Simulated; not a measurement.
# PbPdTe6, PBE: a self-consistent calculation at fixed positions

Program: an electronic-structure code (development build), plane waves with its own PAW datasets. The cell is a known structure type with other elements put in, at an estimated volume. It was generated, and needn't be a real material.

## Input

Lengths are in Å, energies in eV and positions fractional. Keys for the starting density, mixing and convergence are left out.

```yaml
crystal:
  lattice:
    - [3.432216, 5.944769, 0.0]
    - [-3.432216, 5.944769, 0.0]
    - [0.0, -3.963175, 6.148568]
  atoms:
    - { symbol: Pb, position: [0.5, 0.5, 0.5] }
    - { symbol: Pd, position: [0.0, 0.0, 0.0] }
    - { symbol: Te, position: [0.239, 0.619, 0.76] }
    - { symbol: Te, position: [0.902, 0.239, 0.76] }
    - { symbol: Te, position: [0.619, 0.902, 0.76] }
    - { symbol: Te, position: [0.761, 0.381, 0.24] }
    - { symbol: Te, position: [0.098, 0.761, 0.24] }
    - { symbol: Te, position: [0.381, 0.098, 0.24] }
kpoints:
  mp_grid: { grid: [3, 3, 3], shift: [0.0, 0.0, 0.0] }
magnetization:
  spin_polarized: false
scf:
  occupations: { method: gaussian, width: 0.0596 }
  lower_state_search: "off"
hamiltonian:
  pseudopotentials: { kind: paw }
  xc: pbe
basis:
  ecutwfc: 420
```

## Result

- Free energy: -60755.2474 eV per cell, -7594.4059 eV per atom (its zero depends on the PAW datasets)
- Energy extrapolated to zero smearing: -60755.2301 eV per cell
- Valence electrons: 128
- k-points at the start of the run: 6
- Spin: not polarised

Electrons near each atom are the smooth valence density's integral over a sphere (radii in Å: Pb 1.40, Pd 1.40, Te 1.40). The spheres may overlap, only waves up to 11 Å⁻¹ are summed, and the values aren't ionic charges.

| Atom | Electrons |
|---|---|
| Pb 1 | 12.29 |
| Pd 2 | 17.65 |
| Te 3 | 14.04 |
| Te 4 | 14.04 |
| Te 5 | 14.04 |
| Te 6 | 14.04 |
| Te 7 | 14.04 |
| Te 8 | 14.04 |

Long-wave Fourier components of the smooth valence density, as its integral over the cell times exp(-iG·r), in electrons:

| h k l | d, Å | Re | Im |
|---|---|---|---|
| 0 0 1 | 6.149 | 9.53 | 0.00 |
| 0 1 0 | 5.658 | 8.44 | 0.00 |
| 1 1 -1 | 5.658 | 8.44 | 0.00 |
| 1 0 0 | 5.658 | 8.44 | 0.00 |
| 0 1 -1 | 4.997 | 32.7 | 0.00 |
| 1 1 0 | 4.997 | 32.7 | 0.00 |
| 1 0 -1 | 4.997 | 32.7 | 0.00 |
| 0 1 1 | 3.644 | 16.6 | 0.00 |
| 1 0 1 | 3.644 | 16.6 | 0.00 |
| 1 1 -2 | 3.644 | 16.6 | 0.00 |
| 1 2 -1 | 3.432 | -9.00 | 0.00 |
| 1 -1 0 | 3.432 | -9.00 | 0.00 |
| 2 1 -1 | 3.432 | -9.00 | 0.00 |
| 0 1 -2 | 3.135 | 1.93 | 0.00 |

This state isn't known to be the ground state.
